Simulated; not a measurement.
# Cd2Pd2, PBE0: a self-consistent calculation at fixed positions

Program: an electronic-structure code (development build), plane waves with its own PAW datasets. The cell is strained, with displaced atoms. It was generated, and needn't be a real material.

## Input

Lengths are in Å, energies in eV and positions fractional. Keys for the starting density, mixing and convergence are left out.

```yaml
crystal:
  lattice:
    - [6.135542, 0.040195, -0.015254]
    - [0.020097, 3.039334, 0.037871]
    - [-0.009147, 0.045419, 3.690637]
  atoms:
    - { symbol: Cd, position: [0.992238, 0.985942, 0.052457] }
    - { symbol: Cd, position: [0.514584, 0.071758, 0.988468] }
    - { symbol: Pd, position: [0.228652, 0.482801, 0.450986] }
    - { symbol: Pd, position: [0.776521, 0.495535, 0.527213] }
kpoints:
  mp_grid: { grid: [2, 4, 3], shift: [0, 0, 0] }
magnetization:
  spin_polarized: false
scf:
  occupations: { method: fermi_dirac }
hamiltonian:
  pseudopotentials: { kind: paw }
  xc: pbe0
basis:
  ecutwfc: 420
```

## Result

The hybrid ran on the mesh above. Its free energy and density were then corrected to a 3×6×5 mesh, by adding the change that a PBE run showed between the two meshes.

- Free energy: -30465.8135 eV per cell, -7616.4534 eV per atom (its zero depends on the PAW datasets)
- Valence electrons: 76
- k-points at the start of the run: 14
- Spin: not polarised

Electrons near each atom are the smooth valence density's integral over a sphere (radii in Å: Cd 1.40, Pd 1.40). The spheres may overlap, only waves up to 11 Å⁻¹ are summed, and the values aren't ionic charges.

| Atom | Electrons |
|---|---|
| Cd 1 | 19.01 |
| Cd 2 | 18.79 |
| Pd 3 | 17.36 |
| Pd 4 | 17.40 |

Long-wave Fourier components of the smooth valence density, as its integral over the cell times exp(-iG·r), in electrons:

| h k l | d, Å | Re | Im |
|---|---|---|---|
| 1 0 0 | 6.135 | 4.89 | 2.44 |
| 0 0 1 | 3.690 | 3.39 | -5.62 |
| 1 0 -1 | 3.169 | 1.40 | 7.25 |
| 1 0 1 | 3.155 | -9.81 | -4.07 |
| 2 0 0 | 3.067 | 4.29 | -0.43 |
| 0 1 0 | 3.038 | 2.17 | -6.34 |
| 1 1 0 | 2.737 | -2.39 | 8.02 |
| 1 -1 0 | 2.709 | -1.58 | -4.68 |
| 0 1 1 | 2.375 | 38.9 | -4.32 |
| 2 0 -1 | 2.365 | 39.2 | -0.08 |
| 2 0 1 | 2.353 | 37.5 | -3.17 |
| 0 1 -1 | 2.317 | 37.1 | -1.05 |
| 1 1 1 | 2.220 | 8.06 | 3.60 |
| 1 -1 -1 | 2.209 | -2.19 | 0.37 |

This state isn't known to be the ground state.
